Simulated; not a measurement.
# Bi2Cd2I2Se4, a composed functional: a self-consistent calculation at fixed positions

Program: an electronic-structure code (development build), plane waves with its own PAW datasets. The cell is strained, with displaced atoms. It was generated, and needn't be a real material.

## Input

Lengths are in Å, energies in eV and positions fractional. Keys for the starting density, mixing and convergence are left out.

```yaml
crystal:
  lattice:
    - [-0.01264, 4.156903, -0.002014]
    - [6.891808, -2.099044, -0.035165]
    - [0.211814, 0.004426, -10.14429]
  atoms:
    - { symbol: Bi, position: [0.289062, 0.587482, 0.319714] }
    - { symbol: Bi, position: [0.72043, 0.417915, 0.685875] }
    - { symbol: Cd, position: [0.005033, 0.998865, 0.500327] }
    - { symbol: Cd, position: [0.004117, 0.003404, 0.997673] }
    - { symbol: I, position: [0.351775, 0.728953, 0.922591] }
    - { symbol: I, position: [0.658744, 0.268381, 0.079054] }
    - { symbol: Se, position: [0.919793, 0.849021, 0.258416] }
    - { symbol: Se, position: [0.07949, 0.161468, 0.74087] }
    - { symbol: Se, position: [0.343367, 0.71939, 0.561094] }
    - { symbol: Se, position: [0.641796, 0.296535, 0.443038] }
kpoints:
  mp_grid: { grid: [3, 2, 1], shift: [0, 0, 0] }
magnetization:
  spin_polarized: false
scf:
  occupations: { method: fermi_dirac }
hamiltonian:
  pseudopotentials: { kind: paw }
  xc:
    exchange: pbe
    correlation: pbe
    exx: { coeff: 0.354, omega: 0.194 }
basis:
  ecutwfc: 420
```

## Result

The hybrid ran on the mesh above. Its free energy and density were then corrected to a 5×3×2 mesh, by adding the change that a PBE run showed between the two meshes.

- Free energy: -78252.1373 eV per cell, -7825.2137 eV per atom (its zero depends on the PAW datasets)
- Valence electrons: 168
- k-points at the start of the run: 4
- Spin: not polarised

Electrons near each atom are the smooth valence density's integral over a sphere (radii in Å: Bi 1.40, Cd 1.40, I 1.40, Se 1.40). The spheres may overlap, only waves up to 11 Å⁻¹ are summed, and the values aren't ionic charges.

| Atom | Electrons |
|---|---|
| Bi 1 | 12.67 |
| Bi 2 | 12.68 |
| Cd 3 | 18.59 |
| Cd 4 | 18.60 |
| I 5 | 15.13 |
| I 6 | 15.14 |
| Se 7 | 15.05 |
| Se 8 | 15.07 |
| Se 9 | 15.05 |
| Se 10 | 15.05 |

Long-wave Fourier components of the smooth valence density, as its integral over the cell times exp(-iG·r), in electrons:

| h k l | d, Å | Re | Im |
|---|---|---|---|
| 0 0 1 | 10.143 | -13.3 | 0.73 |
| 0 1 0 | 6.883 | 19.8 | -0.09 |
| 0 1 1 | 5.766 | 22.0 | -1.42 |
| 0 1 -1 | 5.628 | -0.39 | -0.39 |
| 0 0 2 | 5.072 | 27.2 | 0.16 |
| 0 1 2 | 4.135 | 8.72 | -0.47 |
| 0 1 -2 | 4.033 | 36.5 | 1.02 |
| 1 -1 0 | 3.986 | 12.8 | -0.60 |
| 1 0 0 | 3.973 | 20.0 | -0.94 |
| 1 -1 -1 | 3.718 | 9.30 | 3.18 |
| 1 0 1 | 3.710 | 13.3 | 1.91 |
| 1 -1 1 | 3.702 | -9.02 | 1.48 |
| 1 0 -1 | 3.688 | -9.28 | 0.59 |
| 0 2 0 | 3.442 | -14.0 | 1.61 |

This state isn't known to be the ground state.
